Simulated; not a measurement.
# Cu4Ge4Er3, PBE: a self-consistent calculation at fixed positions

Program: an electronic-structure code (development build), plane waves with its own PAW datasets. The cell matches entry 1532692 of the Crystallography Open Database, at 1.028 times its volume per atom.

## Input

Lengths are in Å, energies in eV and positions fractional. Keys for the starting density, mixing and convergence are left out.

```yaml
crystal:
  lattice:
    - [0.0, 0.0, 4.190946]
    - [0.0, -6.666313, 0.0]
    - [6.9585, 3.333156, -2.095473]
  atoms:
    - { symbol: Cu, position: [0.3282, 0.1402, 0.6564] }
    - { symbol: Cu, position: [0.6718, 0.8598, 0.3436] }
    - { symbol: Cu, position: [0.3282, 0.5162, 0.6564] }
    - { symbol: Cu, position: [0.6718, 0.4838, 0.3436] }
    - { symbol: Ge, position: [0.5, 0.809, 0.0] }
    - { symbol: Ge, position: [0.5, 0.191, 0.0] }
    - { symbol: Ge, position: [0.212, 0.712, 0.424] }
    - { symbol: Ge, position: [0.788, 0.288, 0.576] }
    - { symbol: Er, position: [0.0, 0.5, 0.0] }
    - { symbol: Er, position: [0.133, 0.133, 0.266] }
    - { symbol: Er, position: [0.867, 0.867, 0.734] }
kpoints:
  mp_grid: { grid: [5, 3, 3], shift: [0.0, 0.0, 0.0] }
magnetization:
  spin_polarized: false
scf:
  occupations: { method: fermi_dirac }
  lower_state_search: "off"
hamiltonian:
  pseudopotentials: { kind: paw }
  xc: pbe
basis:
  ecutwfc: 420
```

## Result

- Free energy: -79944.6912 eV per cell, -7267.6992 eV per atom (its zero depends on the PAW datasets)
- Energy extrapolated to zero smearing: -79943.8322 eV per cell
- Valence electrons: 198
- k-points at the start of the run: 16
- Spin: not polarised

Electrons near each atom are the smooth valence density's integral over a sphere (radii in Å: Cu 1.40, Ge 1.40, Er 1.40). The spheres may overlap, only waves up to 11 Å⁻¹ are summed, and the values aren't ionic charges.

| Atom | Electrons |
|---|---|
| Cu 1 | 18.73 |
| Cu 2 | 18.73 |
| Cu 3 | 18.73 |
| Cu 4 | 18.73 |
| Ge 5 | 13.19 |
| Ge 6 | 13.19 |
| Ge 7 | 13.20 |
| Ge 8 | 13.20 |
| Er 9 | 19.98 |
| Er 10 | 20.02 |
| Er 11 | 20.02 |

Long-wave Fourier components of the smooth valence density, as its integral over the cell times exp(-iG·r), in electrons:

| h k l | d, Å | Re | Im |
|---|---|---|---|
| 0 0 1 | 6.958 | -21.0 | 0.00 |
| 0 1 0 | 6.012 | -2.83 | 0.00 |
| 0 1 -1 | 6.012 | -2.83 | 0.00 |
| 1 0 0 | 4.013 | -7.85 | 0.00 |
| 1 0 -1 | 4.013 | -7.85 | 0.00 |
| 0 1 -2 | 3.808 | 3.05 | 0.00 |
| 0 1 1 | 3.808 | 3.05 | 0.00 |
| 1 1 -1 | 3.548 | 10.8 | 0.00 |
| 1 -1 0 | 3.548 | 10.8 | 0.00 |
| 0 0 2 | 3.479 | -5.93 | 0.00 |
| 0 2 -1 | 3.333 | 8.52 | 0.00 |
| 1 1 0 | 3.161 | -20.1 | 0.00 |
| 1 1 -2 | 3.161 | -20.1 | 0.00 |
| 1 -1 1 | 3.161 | -20.1 | 0.00 |

This state isn't known to be the ground state.
